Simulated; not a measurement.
# Li2La2Mo2Se8, a composed functional: a self-consistent calculation at fixed positions

Program: an electronic-structure code (development build), plane waves with its own PAW datasets. The cell is a known structure type with other elements put in, at an estimated volume. It was generated, and needn't be a real material.

## Input

Lengths are in Å, energies in eV and positions fractional. Keys for the starting density, mixing and convergence are left out.

```yaml
crystal:
  lattice:
    - [4.63100597, 0.0, 0.0]
    - [0.0, 4.63100597, 0.0]
    - [0.0, 0.0, 14.83535246]
  atoms:
    - { symbol: Li, position: [0.0, 0.0, 0.0] }
    - { symbol: Li, position: [0.5, 0.5, 0.0] }
    - { symbol: La, position: [0.0, 0.5, 0.3802] }
    - { symbol: La, position: [0.5, 0.0, 0.6198] }
    - { symbol: Mo, position: [0.0, 0.5, 0.795] }
    - { symbol: Mo, position: [0.5, 0.0, 0.205] }
    - { symbol: Se, position: [0.0, 0.0, 0.757] }
    - { symbol: Se, position: [0.5, 0.5, 0.757] }
    - { symbol: Se, position: [0.5, 0.5, 0.243] }
    - { symbol: Se, position: [0.0, 0.0, 0.243] }
    - { symbol: Se, position: [0.0, 0.5, 0.582] }
    - { symbol: Se, position: [0.5, 0.0, 0.418] }
    - { symbol: Se, position: [0.0, 0.5, 0.941] }
    - { symbol: Se, position: [0.5, 0.0, 0.059] }
kpoints:
  mp_grid: { grid: [4, 4, 2], shift: [0.0, 0.0, 0.0] }
magnetization:
  spin_polarized: false
scf:
  occupations: { method: fermi_dirac }
  lower_state_search: "off"
hamiltonian:
  pseudopotentials: { kind: paw }
  xc: { exchange: { slater: 0.58, rpw86: 0.42 }, correlation: vwn5 }
basis:
  ecutwfc: 420
```

## Result

- Free energy: -66276.2032 eV per cell, -4734.0145 eV per atom (its zero depends on the PAW datasets)
- Energy extrapolated to zero smearing: -66276.0695 eV per cell
- Valence electrons: 184
- k-points at the start of the run: 12
- Spin: not polarised

Electrons near each atom are the smooth valence density's integral over a sphere (radii in Å: Li 1.40, La 1.40, Mo 1.40, Se 1.40). The spheres may overlap, only waves up to 11 Å⁻¹ are summed, and the values aren't ionic charges.

| Atom | Electrons |
|---|---|
| Li 1 | 2.93 |
| Li 2 | 2.93 |
| La 3 | 8.18 |
| La 4 | 8.18 |
| Mo 5 | 13.23 |
| Mo 6 | 13.23 |
| Se 7 | 15.40 |
| Se 8 | 15.40 |
| Se 9 | 15.40 |
| Se 10 | 15.40 |
| Se 11 | 15.04 |
| Se 12 | 15.04 |
| Se 13 | 15.47 |
| Se 14 | 15.47 |

Long-wave Fourier components of the smooth valence density, as its integral over the cell times exp(-iG·r), in electrons:

| h k l | d, Å | Re | Im |
|---|---|---|---|
| 0 0 1 | 14.835 | 2.84 | 0.00 |
| 0 0 2 | 7.418 | -36.6 | 0.00 |
| 0 0 3 | 4.945 | 1.49 | 0.00 |
| 0 1 1 | 4.421 | 0.00 | -33.6 |
| 0 1 -1 | 4.421 | 0.00 | 33.6 |
| 1 0 1 | 4.421 | 0.00 | 33.6 |
| 1 0 -1 | 4.421 | 0.00 | -33.6 |
| 0 1 2 | 3.928 | 0.00 | -17.2 |
| 0 1 -2 | 3.928 | 0.00 | 17.2 |
| 1 0 2 | 3.928 | 0.00 | 17.2 |
| 1 0 -2 | 3.928 | 0.00 | -17.2 |
| 0 0 4 | 3.709 | 40.3 | 0.00 |
| 0 1 3 | 3.380 | 0.00 | -26.0 |
| 0 1 -3 | 3.380 | 0.00 | 26.0 |

This state isn't known to be the ground state.
